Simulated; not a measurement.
# Os4Pr4Al2, PBE: a self-consistent calculation at fixed positions

Program: an electronic-structure code (development build), plane waves with its own PAW datasets. The cell is a known structure type with other elements put in, at an estimated volume. It was generated, and needn't be a real material.

## Input

Lengths are in Å, energies in eV and positions fractional. Keys for the starting density, mixing and convergence are left out.

```yaml
crystal:
  lattice:
    - [4.9057, 2.867751, 0.0]
    - [4.9057, -2.867751, 0.0]
    - [1.904373, 0.0, -7.700992]
  atoms:
    - { symbol: Os, position: [0.28106, 0.99858, 0.99405] }
    - { symbol: Os, position: [0.00142, 0.71894, 0.50595] }
    - { symbol: Os, position: [0.71894, 0.00142, 0.00595] }
    - { symbol: Os, position: [0.99858, 0.28106, 0.49405] }
    - { symbol: Pr, position: [0.50019, 0.20831, 0.64571] }
    - { symbol: Pr, position: [0.79169, 0.49981, 0.85429] }
    - { symbol: Pr, position: [0.49981, 0.79169, 0.35429] }
    - { symbol: Pr, position: [0.20831, 0.50019, 0.14571] }
    - { symbol: Al, position: [0.1252, 0.8748, 0.75] }
    - { symbol: Al, position: [0.8748, 0.1252, 0.25] }
kpoints:
  mp_grid: { grid: [4, 4, 3], shift: [0.0, 0.0, 0.5] }
magnetization:
  spin_polarized: false
scf:
  occupations: { method: fermi_dirac }
  lower_state_search: "off"
hamiltonian:
  pseudopotentials: { kind: paw }
  xc: pbe
basis:
  ecutwfc: 420
```

## Result

- Free energy: -74352.9360 eV per cell, -7435.2936 eV per atom (its zero depends on the PAW datasets)
- Energy extrapolated to zero smearing: -74352.1818 eV per cell
- Valence electrons: 122
- k-points at the start of the run: 17
- Spin: not polarised

Electrons near each atom are the smooth valence density's integral over a sphere (radii in Å: Os 1.40, Pr 1.40, Al 1.40). The spheres may overlap, only waves up to 11 Å⁻¹ are summed, and the values aren't ionic charges.

| Atom | Electrons |
|---|---|
| Os 1 | 14.90 |
| Os 2 | 14.90 |
| Os 3 | 14.90 |
| Os 4 | 14.90 |
| Pr 5 | 10.50 |
| Pr 6 | 10.50 |
| Pr 7 | 10.50 |
| Pr 8 | 10.50 |
| Al 9 | 2.31 |
| Al 10 | 2.31 |

Long-wave Fourier components of the smooth valence density, as its integral over the cell times exp(-iG·r), in electrons:

| h k l | d, Å | Re | Im |
|---|---|---|---|
| 0 1 0 | 4.913 | 9.62 | 0.00 |
| 1 0 0 | 4.913 | 9.62 | 0.00 |
| 1 1 0 | 4.762 | -15.4 | 0.00 |
| 0 1 1 | 4.396 | 26.2 | 0.00 |
| 1 0 1 | 4.396 | -26.2 | 0.00 |
| 0 1 -1 | 3.928 | 6.17 | 0.00 |
| 1 0 -1 | 3.928 | -6.17 | 0.00 |
| 0 0 2 | 3.850 | 34.9 | 0.00 |
| 1 1 2 | 3.423 | 20.4 | 0.00 |
| 0 1 2 | 3.231 | 6.94 | 0.00 |
| 1 0 2 | 3.231 | 6.94 | 0.00 |
| 1 -1 0 | 2.868 | -12.5 | 0.00 |
| 0 1 -2 | 2.863 | 23.6 | 0.00 |
| 1 0 -2 | 2.863 | 23.6 | 0.00 |

This state isn't known to be the ground state.
